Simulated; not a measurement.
# ReTmO6Ce2, a composed functional: a self-consistent calculation at fixed positions

Program: an electronic-structure code (development build), plane waves with its own PAW datasets. The cell is a known structure type with other elements put in, at an estimated volume. It was generated, and needn't be a real material.

## Input

Lengths are in Å, energies in eV and positions fractional. Keys for the starting density, mixing and convergence are left out.

```yaml
crystal:
  lattice:
    - [0.0, 4.098369, 4.098369]
    - [4.098369, 0.0, 4.098369]
    - [4.098369, 4.098369, 0.0]
  atoms:
    - { symbol: Re, position: [0.0, 0.0, 0.0] }
    - { symbol: Tm, position: [0.5, 0.5, 0.5] }
    - { symbol: O, position: [0.75, 0.25, 0.25] }
    - { symbol: O, position: [0.25, 0.75, 0.25] }
    - { symbol: O, position: [0.25, 0.75, 0.75] }
    - { symbol: O, position: [0.75, 0.25, 0.75] }
    - { symbol: O, position: [0.25, 0.25, 0.75] }
    - { symbol: O, position: [0.75, 0.75, 0.25] }
    - { symbol: Ce, position: [0.25, 0.25, 0.25] }
    - { symbol: Ce, position: [0.75, 0.75, 0.75] }
kpoints:
  mp_grid: { grid: [4, 4, 4], shift: [0.0, 0.0, 0.0] }
magnetization:
  spin_polarized: false
scf:
  occupations: { method: fermi_dirac }
  lower_state_search: standard
hamiltonian:
  pseudopotentials: { kind: paw }
  xc: { exchange: r2scan, correlation: pbesol }
basis:
  ecutwfc: 500
```

## Result

- Free energy: -40456.4652 eV per cell, -4045.6465 eV per atom (its zero depends on the PAW datasets)
- Energy extrapolated to zero smearing: -40456.0793 eV per cell
- Valence electrons: 98
- k-points at the start of the run: 36 (the crystal's symmetry wasn't imposed)
- Spin: not polarised

Electrons near each atom are the smooth valence density's integral over a sphere (radii in Å: Re 1.40, Tm 1.40, O 0.95, Ce 1.40). The spheres may overlap, only waves up to 11 Å⁻¹ are summed, and the values aren't ionic charges.

| Atom | Electrons |
|---|---|
| Re 1 | 13.99 |
| Tm 2 | 21.92 |
| O 3 | 5.76 |
| O 4 | 5.77 |
| O 5 | 5.76 |
| O 6 | 5.77 |
| O 7 | 5.77 |
| O 8 | 5.77 |
| Ce 9 | 9.12 |
| Ce 10 | 9.12 |

Long-wave Fourier components of the smooth valence density, as its integral over the cell times exp(-iG·r), in electrons:

| h k l | d, Å | Re | Im |
|---|---|---|---|
| 0 0 1 | 4.732 | -7.87 | 0.00 |
| 0 1 0 | 4.732 | -7.87 | 0.00 |
| 1 0 0 | 4.732 | -7.87 | 0.00 |
| 1 1 1 | 4.732 | -7.87 | 0.00 |
| 0 1 1 | 4.098 | 25.8 | 0.00 |
| 1 0 1 | 4.098 | 25.8 | 0.00 |
| 1 1 0 | 4.098 | 25.8 | 0.00 |
| 0 1 -1 | 2.898 | 23.1 | 0.00 |
| 1 0 -1 | 2.898 | 23.1 | 0.00 |
| 1 1 2 | 2.898 | 23.1 | 0.00 |
| 1 2 1 | 2.898 | 23.1 | 0.00 |
| 1 -1 0 | 2.898 | 23.1 | 0.00 |
| 2 1 1 | 2.898 | 23.1 | 0.00 |
| 0 1 2 | 2.471 | -7.41 | 0.00 |

This state isn't known to be the ground state.
